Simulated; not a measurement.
# As2SrCo2, HSE06: a self-consistent calculation at fixed positions

Program: an electronic-structure code (development build), plane waves with its own PAW datasets. The cell is a known structure type with other elements put in, at an estimated volume. It was generated, and needn't be a real material.

## Input

Lengths are in Å, energies in eV and positions fractional. Keys for the starting density, mixing and convergence are left out.

```yaml
crystal:
  lattice:
    - [0.0, 3.867534, 0.0]
    - [3.867534, 0.0, 0.0]
    - [1.933767, 1.933767, -5.91751]
  atoms:
    - { symbol: As, position: [0.3525, 0.3525, 0.295] }
    - { symbol: As, position: [0.6475, 0.6475, 0.705] }
    - { symbol: Sr, position: [0.0, 0.0, 0.0] }
    - { symbol: Co, position: [0.75, 0.25, 0.5] }
    - { symbol: Co, position: [0.25, 0.75, 0.5] }
kpoints:
  mp_grid: { grid: [3, 3, 2], shift: [0, 0, 0] }
magnetization:
  spin_polarized: false
scf:
  occupations: { method: fermi_dirac, width: 0.0159 }
hamiltonian:
  pseudopotentials: { kind: paw }
  xc: hse06
basis:
  ecutwfc: 420
```

## Result

The hybrid ran on the mesh above. Its free energy and density were then corrected to a 5×5×3 mesh, by adding the change that a PBE run showed between the two meshes.

- Free energy: -23511.4037 eV per cell, -4702.2807 eV per atom (its zero depends on the PAW datasets)
- Valence electrons: 74
- k-points at the start of the run: 8
- Spin: not polarised

Electrons near each atom are the smooth valence density's integral over a sphere (radii in Å: As 1.40, Sr 1.40, Co 1.39). The spheres may overlap, only waves up to 11 Å⁻¹ are summed, and the values aren't ionic charges.

| Atom | Electrons |
|---|---|
| As 1 | 14.43 |
| As 2 | 14.43 |
| Sr 3 | 8.03 |
| Co 4 | 17.19 |
| Co 5 | 17.19 |

Long-wave Fourier components of the smooth valence density, as its integral over the cell times exp(-iG·r), in electrons:

| h k l | d, Å | Re | Im |
|---|---|---|---|
| 0 0 1 | 5.918 | -30.9 | 0.00 |
| 0 1 0 | 3.676 | -7.89 | 0.00 |
| 0 1 1 | 3.676 | -7.89 | 0.00 |
| 1 0 0 | 3.676 | -7.89 | 0.00 |
| 1 0 1 | 3.676 | -7.89 | 0.00 |
| 0 0 2 | 2.959 | 12.6 | 0.00 |
| 0 1 2 | 2.762 | 21.8 | 0.00 |
| 0 1 -1 | 2.762 | 21.8 | 0.00 |
| 1 0 2 | 2.762 | 21.8 | 0.00 |
| 1 0 -1 | 2.762 | 21.8 | 0.00 |
| 1 1 1 | 2.735 | -1.17 | 0.00 |
| 1 -1 0 | 2.735 | -1.16 | 0.00 |
| 1 1 0 | 2.482 | 21.4 | 0.00 |
| 1 1 2 | 2.482 | 21.4 | 0.00 |

This state isn't known to be the ground state.
